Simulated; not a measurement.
# OsAu7, RPBE: a self-consistent calculation at fixed positions

Program: an electronic-structure code (development build), plane waves with its own PAW datasets. The cell is a crystal's, with a point defect. It was generated, and needn't be a real material.

## Input

Lengths are in Å, energies in eV and positions fractional. Keys for the starting density, mixing and convergence are left out.

```yaml
crystal:
  lattice:
    - [-1.946293, 4.033224, 2.036591]
    - [3.923727, 0.032913, 4.038499]
    - [2.010142, 4.06416, -2.034615]
  atoms:
    - { symbol: Os, position: [0.041259, 0.98467, 0.006263] }
    - { symbol: Au, position: [0.040795, 0.495113, 0.994901] }
    - { symbol: Au, position: [0.499162, 0.420421, 0.481572] }
    - { symbol: Au, position: [0.535046, 0.787229, 0.966647] }
    - { symbol: Au, position: [0.564264, 0.995527, 0.459674] }
    - { symbol: Au, position: [0.514896, 0.179559, 0.972045] }
    - { symbol: Au, position: [0.019298, 0.281555, 0.496428] }
    - { symbol: Au, position: [0.053211, 0.801637, 0.424807] }
kpoints:
  mp_grid: { grid: [4, 3, 4], shift: [0.0, 0.0, 0.0] }
magnetization:
  spin_polarized: false
scf:
  occupations: { method: fermi_dirac }
  lower_state_search: "off"
hamiltonian:
  pseudopotentials: { kind: paw }
  xc: rpbe
basis:
  ecutwfc: 420
```

## Result

- Free energy: -103533.7184 eV per cell, -12941.7148 eV per atom (its zero depends on the PAW datasets)
- Energy extrapolated to zero smearing: -103533.6366 eV per cell
- Valence electrons: 149
- k-points at the start of the run: 26
- Spin: not polarised

Electrons near each atom are the smooth valence density's integral over a sphere (radii in Å: Os 1.40, Au 1.40). The spheres may overlap, only waves up to 11 Å⁻¹ are summed, and the values aren't ionic charges.

| Atom | Electrons |
|---|---|
| Os 1 | 15.05 |
| Au 2 | 17.95 |
| Au 3 | 18.13 |
| Au 4 | 18.36 |
| Au 5 | 18.29 |
| Au 6 | 18.43 |
| Au 7 | 18.11 |
| Au 8 | 18.22 |

Long-wave Fourier components of the smooth valence density, as its integral over the cell times exp(-iG·r), in electrons:

| h k l | d, Å | Re | Im |
|---|---|---|---|
| 0 1 0 | 5.628 | 11.8 | -6.00 |
| 0 0 1 | 4.671 | -1.19 | -7.08 |
| 1 0 0 | 4.623 | -3.04 | -3.24 |
| 1 0 1 | 4.048 | -3.64 | -8.62 |
| 1 1 0 | 3.626 | -9.84 | 11.2 |
| 0 1 -1 | 3.625 | -0.84 | 12.5 |
| 0 1 1 | 3.565 | 7.69 | 6.21 |
| 1 -1 0 | 3.520 | -11.3 | 1.17 |
| 1 1 1 | 3.305 | -8.45 | -10.2 |
| 1 -1 1 | 3.268 | -14.0 | 0.99 |
| 1 0 -1 | 2.837 | -0.64 | 4.16 |
| 0 2 0 | 2.814 | 0.52 | 19.6 |
| 1 1 -1 | 2.563 | -16.9 | -0.90 |
| 1 -1 -1 | 2.505 | -2.20 | 1.32 |

This state isn't known to be the ground state.
